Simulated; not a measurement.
# FeNLi, LDA with spin-orbit coupling: a self-consistent calculation at fixed positions

Program: an electronic-structure code (development build), plane waves with its own PAW datasets. The cell is a known structure type with other elements put in, at an estimated volume. It was generated, and needn't be a real material.

## Input

Lengths are in Å, energies in eV and positions fractional. Keys for the starting density, mixing and convergence are left out.

```yaml
crystal:
  lattice:
    - [1.887627, 3.269462, 0.0]
    - [-1.887627, 3.269462, 0.0]
    - [0.0, 0.0, 3.556252]
  atoms:
    - { symbol: Fe, position: [0.6667, 0.6666, 0.0], spin: 4, spin_axis: [0.0, 0.0, 1.0] }
    - { symbol: "N", position: [0.6667, 0.6666, 0.5] }
    - { symbol: Li, position: [0.0, 0.0, 0.5] }
kpoints:
  mp_grid: { grid: [6, 6, 5], shift: [0.0, 0.0, 0.0] }
magnetization:
  noncollinear: true
  spin_orbit: true
scf:
  occupations: { method: fermi_dirac }
hamiltonian:
  pseudopotentials: { kind: paw_fr }
  xc: lda
basis:
  ecutwfc: 420
```

## Result

- Free energy: -4995.2792 eV per cell, -1665.0931 eV per atom (its zero depends on the PAW datasets)
- Energy extrapolated to zero smearing: -4995.2307 eV per cell
- Valence electrons: 24
- k-points at the start of the run: 63
- Spin: spinor wavefunctions
- Total spin moment of the cell: about (0.0, 0.0, 2.3) μB

Electrons near each atom are the smooth valence density's integral over a sphere (radii in Å: Fe 1.40, N 1.02, Li 1.40). The spheres may overlap, only waves up to 11 Å⁻¹ are summed, and the values aren't ionic charges. The spin moments are the program's own, under a smooth weight round each atom that overlaps its neighbours', so an atom can show some of a neighbour's spin and they needn't add up to the total.

| Atom | Electrons | Spin moment (x, y, z), μB |
|---|---|---|
| Fe 1 | 16.22 | 0.00, 0.00, 2.09 |
| N 2 | 4.90 | 0.00, 0.00, 0.32 |
| Li 3 | 2.95 | 0.00, 0.00, 0.01 |

Long-wave Fourier components of the smooth valence density, as its integral over the cell times exp(-iG·r), in electrons:

| h k l | d, Å | Re | Im |
|---|---|---|---|
| 0 0 1 | 3.556 | 6.45 | 0.00 |
| 0 1 0 | 3.269 | -5.81 | 13.4 |
| 1 0 0 | 3.269 | -5.80 | 13.4 |
| 1 1 0 | 3.269 | -5.80 | -13.4 |
| 0 1 1 | 2.407 | -5.21 | 6.17 |
| 0 1 -1 | 2.407 | -5.21 | 6.17 |
| 1 0 1 | 2.407 | -5.20 | 6.17 |
| 1 0 -1 | 2.407 | -5.20 | 6.17 |
| 1 1 1 | 2.407 | -5.20 | -6.17 |
| 1 1 -1 | 2.407 | -5.20 | -6.17 |
| 1 -1 0 | 1.888 | 11.2 | -0.01 |
| 1 2 0 | 1.888 | 11.2 | 0.01 |
| 2 1 0 | 1.888 | 11.2 | 0.00 |
| 0 0 2 | 1.778 | 10.2 | 0.00 |

This state isn't known to be the ground state.
